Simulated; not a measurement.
# Cs2InNaAs6, ωPBEh: a self-consistent calculation at fixed positions

Program: an electronic-structure code (development build), plane waves with its own PAW datasets. The cell is a known structure type with other elements put in, at an estimated volume. It was generated, and needn't be a real material.

## Input

Lengths are in Å, energies in eV and positions fractional. Keys for the starting density, mixing and convergence are left out.

```yaml
crystal:
  lattice:
    - [0.0, 4.809148, 4.809148]
    - [4.809148, 0.0, 4.809148]
    - [4.809148, 4.809148, 0.0]
  atoms:
    - { symbol: Cs, position: [0.25, 0.25, 0.25] }
    - { symbol: Cs, position: [0.75, 0.75, 0.75] }
    - { symbol: In, position: [0.0, 0.0, 0.0] }
    - { symbol: Na, position: [0.5, 0.5, 0.5] }
    - { symbol: As, position: [0.771, 0.229, 0.229] }
    - { symbol: As, position: [0.229, 0.771, 0.229] }
    - { symbol: As, position: [0.229, 0.771, 0.771] }
    - { symbol: As, position: [0.771, 0.229, 0.771] }
    - { symbol: As, position: [0.229, 0.229, 0.771] }
    - { symbol: As, position: [0.771, 0.771, 0.229] }
kpoints:
  mp_grid: { grid: [2, 2, 2], shift: [0, 0, 0] }
magnetization:
  spin_polarized: false
scf:
  occupations: { method: fermi_dirac }
hamiltonian:
  pseudopotentials: { kind: paw }
  xc: wpbeh
basis:
  ecutwfc: 420
```

## Result

The hybrid ran on the mesh above. Its free energy and density were then corrected to a 3×3×3 mesh, by adding the change that a PBE run showed between the two meshes.

- Free energy: -47557.0585 eV per cell, -4755.7059 eV per atom (its zero depends on the PAW datasets)
- Valence electrons: 130
- k-points at the start of the run: 3
- Spin: not polarised

Electrons near each atom are the smooth valence density's integral over a sphere (radii in Å: Cs 1.40, In 1.40, Na 1.40, As 1.40). The spheres may overlap, only waves up to 11 Å⁻¹ are summed, and the values aren't ionic charges.

| Atom | Electrons |
|---|---|
| Cs 1 | 6.75 |
| Cs 2 | 6.75 |
| In 3 | 13.22 |
| Na 4 | 8.75 |
| As 5 | 14.18 |
| As 6 | 14.18 |
| As 7 | 14.18 |
| As 8 | 14.18 |
| As 9 | 14.18 |
| As 10 | 14.18 |

Long-wave Fourier components of the smooth valence density, as its integral over the cell times exp(-iG·r), in electrons:

| h k l | d, Å | Re | Im |
|---|---|---|---|
| 0 0 1 | 5.553 | 13.1 | 0.00 |
| 0 1 0 | 5.553 | 13.1 | 0.00 |
| 1 0 0 | 5.553 | 13.1 | 0.00 |
| 1 1 1 | 5.553 | 13.1 | 0.00 |
| 0 1 1 | 4.809 | 32.5 | 0.00 |
| 1 0 1 | 4.809 | 32.5 | 0.00 |
| 1 1 0 | 4.809 | 32.5 | 0.00 |
| 0 1 -1 | 3.401 | 2.54 | 0.00 |
| 1 0 -1 | 3.401 | 2.54 | 0.00 |
| 1 1 2 | 3.401 | 2.54 | 0.00 |
| 1 2 1 | 3.401 | 2.54 | 0.00 |
| 1 -1 0 | 3.401 | 2.54 | 0.00 |
| 2 1 1 | 3.401 | 2.54 | 0.00 |
| 0 1 2 | 2.900 | -1.67 | 0.00 |

This state isn't known to be the ground state.
